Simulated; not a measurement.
# La2Rb2O4, r2SCAN: a self-consistent calculation at fixed positions

Program: an electronic-structure code (development build), plane waves with its own PAW datasets. The cell is strained, with displaced atoms. It was generated, and needn't be a real material.

## Input

Lengths are in Å, energies in eV and positions fractional. Keys for the starting density, mixing and convergence are left out.

```yaml
crystal:
  lattice:
    - [5.544179, 3.201248, 0.000159]
    - [-1.848017, 3.201174, -0.000151]
    - [0.000249, -2.134273, 6.471655]
  atoms:
    - { symbol: La, position: [0.256093, 0.780004, 0.494172] }
    - { symbol: La, position: [0.751375, 0.266578, 0.498957] }
    - { symbol: Rb, position: [0.002331, 0.003496, 0.984302] }
    - { symbol: Rb, position: [0.507159, 0.494639, 0.985239] }
    - { symbol: O, position: [0.113081, 0.2914, 0.630434] }
    - { symbol: O, position: [0.607512, 0.800426, 0.661042] }
    - { symbol: O, position: [0.387053, 0.160915, 0.344857] }
    - { symbol: O, position: [0.870148, 0.668889, 0.360715] }
kpoints:
  mp_grid: { grid: [3, 5, 3], shift: [0.5, 0.0, 0.0] }
magnetization:
  spin_polarized: false
scf:
  occupations: { method: methfessel_paxton, width: 0.0164 }
  lower_state_search: "off"
hamiltonian:
  pseudopotentials: { kind: paw }
  xc: r2scan
basis:
  ecutwfc: 500
```

## Result

- Free energy: -21369.9761 eV per cell, -2671.2470 eV per atom (its zero depends on the PAW datasets)
- Energy extrapolated to zero smearing: -21369.9761 eV per cell
- Valence electrons: 64
- k-points at the start of the run: 23
- Spin: not polarised

Electrons near each atom are the smooth valence density's integral over a sphere (radii in Å: La 1.40, Rb 1.40, O 0.95). The spheres may overlap, only waves up to 11 Å⁻¹ are summed, and the values aren't ionic charges.

| Atom | Electrons |
|---|---|
| La 1 | 8.55 |
| La 2 | 8.54 |
| Rb 3 | 7.48 |
| Rb 4 | 7.49 |
| O 5 | 5.75 |
| O 6 | 5.72 |
| O 7 | 5.73 |
| O 8 | 5.74 |

Long-wave Fourier components of the smooth valence density, as the integral over the cell of the density times exp(-iG·r), in electrons:

| h k l | d, Å | Re | Im |
|---|---|---|---|
| 0 0 1 | 6.472 | -16.9 | 0.92 |
| 1 0 0 | 6.317 | -0.86 | 0.53 |
| 1 0 -1 | 4.940 | -0.05 | 0.25 |
| 1 0 1 | 4.192 | -0.89 | 0.24 |
| 0 1 -1 | 3.554 | 0.18 | 0.09 |
| 0 1 0 | 3.554 | 0.93 | -0.29 |
| 0 0 2 | 3.236 | 12.8 | 2.18 |
| 1 1 -1 | 3.159 | 4.25 | 1.23 |
| 2 0 0 | 3.158 | 2.20 | -0.02 |
| 1 -1 0 | 3.158 | 6.02 | -1.89 |
| 1 0 -2 | 3.091 | 2.68 | -0.05 |
| 1 1 0 | 3.040 | -0.06 | -4.29 |
| 1 -1 1 | 3.040 | -0.85 | 3.17 |
| 2 0 -1 | 3.040 | 0.81 | -2.89 |

This state isn't known to be the ground state.
